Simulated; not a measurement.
# Au2Se4Cs2, PBE with spin-orbit coupling: a self-consistent calculation at fixed positions

Program: an electronic-structure code (development build), plane waves with its own PAW datasets. The cell is a known structure type with other elements put in, then strained and with its atoms displaced. It was generated, and needn't be a real material.

## Input

Lengths are in Å, energies in eV and positions fractional. Keys for the starting density, mixing and convergence are left out.

```yaml
crystal:
  lattice:
    - [8.077742, -0.005265, -0.006787]
    - [-0.005265, 8.076453, 0.005001]
    - [-0.003231, 0.002381, 3.844773]
  atoms:
    - { symbol: Au, position: [0.510241, 0.99945, 0.001563] }
    - { symbol: Au, position: [0.965474, 0.484624, 0.026152] }
    - { symbol: Se, position: [0.351427, 0.214759, 0.503108] }
    - { symbol: Se, position: [0.857971, 0.375943, 0.533263] }
    - { symbol: Se, position: [0.679642, 0.850545, 0.446847] }
    - { symbol: Se, position: [0.230906, 0.657114, 0.433336] }
    - { symbol: Cs, position: [0.040226, 0.029027, 0.063527] }
    - { symbol: Cs, position: [0.494132, 0.529605, 0.921414] }
kpoints:
  mp_grid: { grid: [3, 3, 5], shift: [0.0, 0.0, 0.0] }
magnetization:
  noncollinear: true
  spin_orbit: true
scf:
  occupations: { method: gaussian, width: 0.0322 }
hamiltonian:
  pseudopotentials: { kind: paw_fr }
  xc: pbe
basis:
  ecutwfc: 420
```

## Result

- Free energy: -59601.5018 eV per cell, -7450.1877 eV per atom (its zero depends on the PAW datasets)
- Energy extrapolated to zero smearing: -59601.4994 eV per cell
- Valence electrons: 120
- k-points at the start of the run: 23
- Spin: spinor wavefunctions, with every site's spin moment under 0.01 μB

Electrons near each atom are the smooth valence density's integral over a sphere (radii in Å: Au 1.40, Se 1.40, Cs 1.40). The spheres may overlap, only waves up to 11 Å⁻¹ are summed, and the values aren't ionic charges.

| Atom | Electrons |
|---|---|
| Au 1 | 17.62 |
| Au 2 | 17.97 |
| Se 3 | 14.79 |
| Se 4 | 15.33 |
| Se 5 | 14.87 |
| Se 6 | 14.79 |
| Cs 7 | 6.72 |
| Cs 8 | 6.76 |

Long-wave Fourier components of the smooth valence density, as its integral over the cell times exp(-iG·r), in electrons:

| h k l | d, Å | Re | Im |
|---|---|---|---|
| 1 0 0 | 8.078 | -4.86 | 0.97 |
| 0 1 0 | 8.076 | -6.74 | -2.16 |
| 1 -1 0 | 5.715 | -30.8 | 6.58 |
| 1 1 0 | 5.708 | -34.5 | -4.19 |
| 2 0 0 | 4.039 | 9.13 | 13.9 |
| 0 2 0 | 4.038 | 17.0 | 7.04 |
| 0 0 1 | 3.845 | -12.2 | -8.39 |
| 2 -1 0 | 3.614 | -26.0 | -7.53 |
| 1 -2 0 | 3.614 | 42.8 | 6.07 |
| 2 1 0 | 3.611 | 33.3 | -31.2 |
| 1 2 0 | 3.610 | -29.1 | 19.9 |
| 1 0 -1 | 3.474 | 5.72 | 6.46 |
| 0 1 1 | 3.473 | 13.7 | -2.15 |
| 0 1 -1 | 3.470 | -2.92 | 3.11 |

A later search on this cell and these settings reached a state 2.8 meV per atom lower, so the state above isn't the ground state.
